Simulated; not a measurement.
# Rb4Mn2Na2O8, PBE: a self-consistent calculation at fixed positions

Program: an electronic-structure code (development build), plane waves with its own PAW datasets. The cell is strained, with displaced atoms. It was generated, and needn't be a real material.

## Input

Lengths are in Å, energies in eV and positions fractional. Keys for the starting density, mixing and convergence are left out.

```yaml
crystal:
  lattice:
    - [5.865504, 0.120675, 0.048168]
    - [0.122193, 5.944457, -0.143912]
    - [-0.240992, -0.197408, 7.631356]
  atoms:
    - { symbol: Rb, position: [0.320145, 0.240749, 0.499349] }
    - { symbol: Rb, position: [0.704234, 0.762203, 0.500918] }
    - { symbol: Rb, position: [0.856213, 0.250946, 0.812514] }
    - { symbol: Rb, position: [0.14825, 0.758342, 0.168154] }
    - { symbol: Mn, position: [0.790221, 0.23519, 0.266138] }
    - { symbol: Mn, position: [0.225363, 0.747987, 0.74346] }
    - { symbol: Na, position: [0.371694, 0.265165, 0.020734] }
    - { symbol: Na, position: [0.6304, 0.760479, 0.968249] }
    - { symbol: O, position: [0.825109, 0.246425, 0.481009] }
    - { symbol: O, position: [0.184888, 0.754121, 0.541875] }
    - { symbol: O, position: [0.046918, 0.255704, 0.161723] }
    - { symbol: O, position: [0.944937, 0.752906, 0.814411] }
    - { symbol: O, position: [0.655625, 0.023932, 0.174135] }
    - { symbol: O, position: [0.371488, 0.499785, 0.831764] }
    - { symbol: O, position: [0.358042, 0.994231, 0.825985] }
    - { symbol: O, position: [0.635706, 0.498756, 0.16518] }
kpoints:
  mp_grid: { grid: [3, 3, 3], shift: [0.5, 0.0, 0.5] }
magnetization:
  spin_polarized: true
scf:
  occupations: { method: fermi_dirac }
hamiltonian:
  pseudopotentials: { kind: paw }
  xc: pbe
basis:
  ecutwfc: 420
```

## Result

- Free energy: -28385.2438 eV per cell, -1774.0777 eV per atom (its zero depends on the PAW datasets)
- Energy extrapolated to zero smearing: -28385.2404 eV per cell
- Valence electrons: 132
- k-points at the start of the run: 14
- Spin: collinear
- Total spin moment of the cell: about 0.0 μB

Electrons near each atom are the smooth valence density's integral over a sphere (radii in Å: Rb 1.40, Mn 1.40, Na 1.40, O 0.95). The spheres may overlap, only waves up to 11 Å⁻¹ are summed, and the values aren't ionic charges. The spin moments are the program's own, from other spheres that don't overlap.

| Atom | Electrons | Spin moment, μB |
|---|---|---|
| Rb 1 | 7.49 | 0.00 |
| Rb 2 | 7.50 | 0.00 |
| Rb 3 | 7.51 | 0.00 |
| Rb 4 | 7.48 | 0.00 |
| Mn 5 | 16.96 | 1.35 |
| Mn 6 | 17.12 | -1.27 |
| Na 7 | 8.71 | 0.00 |
| Na 8 | 8.61 | 0.00 |
| O 9 | 5.72 | 0.05 |
| O 10 | 5.82 | -0.06 |
| O 11 | 5.65 | 0.08 |
| O 12 | 5.65 | -0.08 |
| O 13 | 5.74 | 0.07 |
| O 14 | 5.61 | -0.05 |
| O 15 | 5.64 | -0.06 |
| O 16 | 5.54 | 0.02 |

Long-wave Fourier components of the smooth valence density, as its integral over the cell times exp(-iG·r), in electrons:

| h k l | d, Å | Re | Im |
|---|---|---|---|
| 0 0 1 | 7.626 | 11.2 | 2.38 |
| 0 1 0 | 5.935 | 2.09 | -0.69 |
| 1 0 0 | 5.861 | -0.99 | 0.71 |
| 0 1 -1 | 4.801 | 26.9 | 1.57 |
| 1 0 -1 | 4.697 | -36.6 | -0.34 |
| 1 0 1 | 4.599 | 17.5 | -2.63 |
| 0 1 1 | 4.575 | -30.5 | -0.59 |
| 1 1 0 | 4.256 | 19.3 | 1.61 |
| 1 -1 0 | 4.090 | -16.4 | 2.43 |
| 0 0 2 | 3.813 | -12.4 | -0.79 |
| 1 1 -1 | 3.800 | -2.79 | 0.72 |
| 1 1 1 | 3.637 | -12.2 | -0.35 |
| 1 -1 1 | 3.633 | 17.0 | 0.25 |
| 1 -1 -1 | 3.576 | 2.13 | 1.25 |

This state isn't known to be the ground state.
